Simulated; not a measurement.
# CuPrO2, PBE: a self-consistent calculation at fixed positions

Program: an electronic-structure code (development build), plane waves with its own PAW datasets. The cell is strained, with displaced atoms. It was generated, and needn't be a real material.

## Input

Lengths are in Å, energies in eV and positions fractional. Keys for the starting density, mixing and convergence are left out.

```yaml
crystal:
  lattice:
    - [1.896665, 3.316387, -0.00218]
    - [-1.826448, 3.275847, -0.034276]
    - [0.025351, -2.229386, 5.667336]
  atoms:
    - { symbol: Cu, position: [0.983176, 0.013726, 0.007428] }
    - { symbol: Pr, position: [0.489022, 0.490975, 0.485262] }
    - { symbol: O, position: [0.098688, 0.110474, 0.318768] }
    - { symbol: O, position: [0.90579, 0.846987, 0.674005] }
kpoints:
  mp_grid: { grid: [6, 6, 3], shift: [0.5, 0.0, 0.0] }
magnetization:
  spin_polarized: false
scf:
  occupations: { method: fermi_dirac }
  lower_state_search: "off"
hamiltonian:
  pseudopotentials: { kind: paw }
  xc: pbe
basis:
  ecutwfc: 420
```

## Result

- Free energy: -14697.9832 eV per cell, -3674.4958 eV per atom (its zero depends on the PAW datasets)
- Energy extrapolated to zero smearing: -14697.7571 eV per cell
- Valence electrons: 44
- k-points at the start of the run: 54
- Spin: not polarised

Electrons near each atom are the smooth valence density's integral over a sphere (radii in Å: Cu 1.40, Pr 1.40, O 0.95). The spheres may overlap, only waves up to 11 Å⁻¹ are summed, and the values aren't ionic charges.

| Atom | Electrons |
|---|---|
| Cu 1 | 19.05 |
| Pr 2 | 10.46 |
| O 3 | 5.74 |
| O 4 | 5.67 |

Long-wave Fourier components of the smooth valence density, as its integral over the cell times exp(-iG·r), in electrons:

| h k l | d, Å | Re | Im |
|---|---|---|---|
| 0 0 1 | 5.654 | 2.64 | -1.82 |
| 1 1 -1 | 3.242 | 16.6 | 1.55 |
| 1 0 0 | 3.218 | 16.5 | 1.03 |
| 0 1 0 | 3.143 | 15.0 | -0.78 |
| 1 1 0 | 3.060 | 21.6 | 1.17 |
| 1 0 -1 | 3.042 | 21.5 | 2.02 |
| 0 1 -1 | 3.024 | 23.5 | -0.42 |
| 0 0 2 | 2.827 | 14.0 | -0.60 |
| 1 1 -2 | 2.617 | 11.0 | 0.73 |
| 1 0 1 | 2.602 | 10.9 | 1.47 |
| 0 1 1 | 2.535 | 9.99 | -2.32 |
| 0 1 -2 | 2.357 | 1.69 | -0.06 |
| 1 1 1 | 2.350 | 2.16 | -2.18 |
| 1 0 -2 | 2.344 | 1.78 | 3.40 |

This state isn't known to be the ground state.
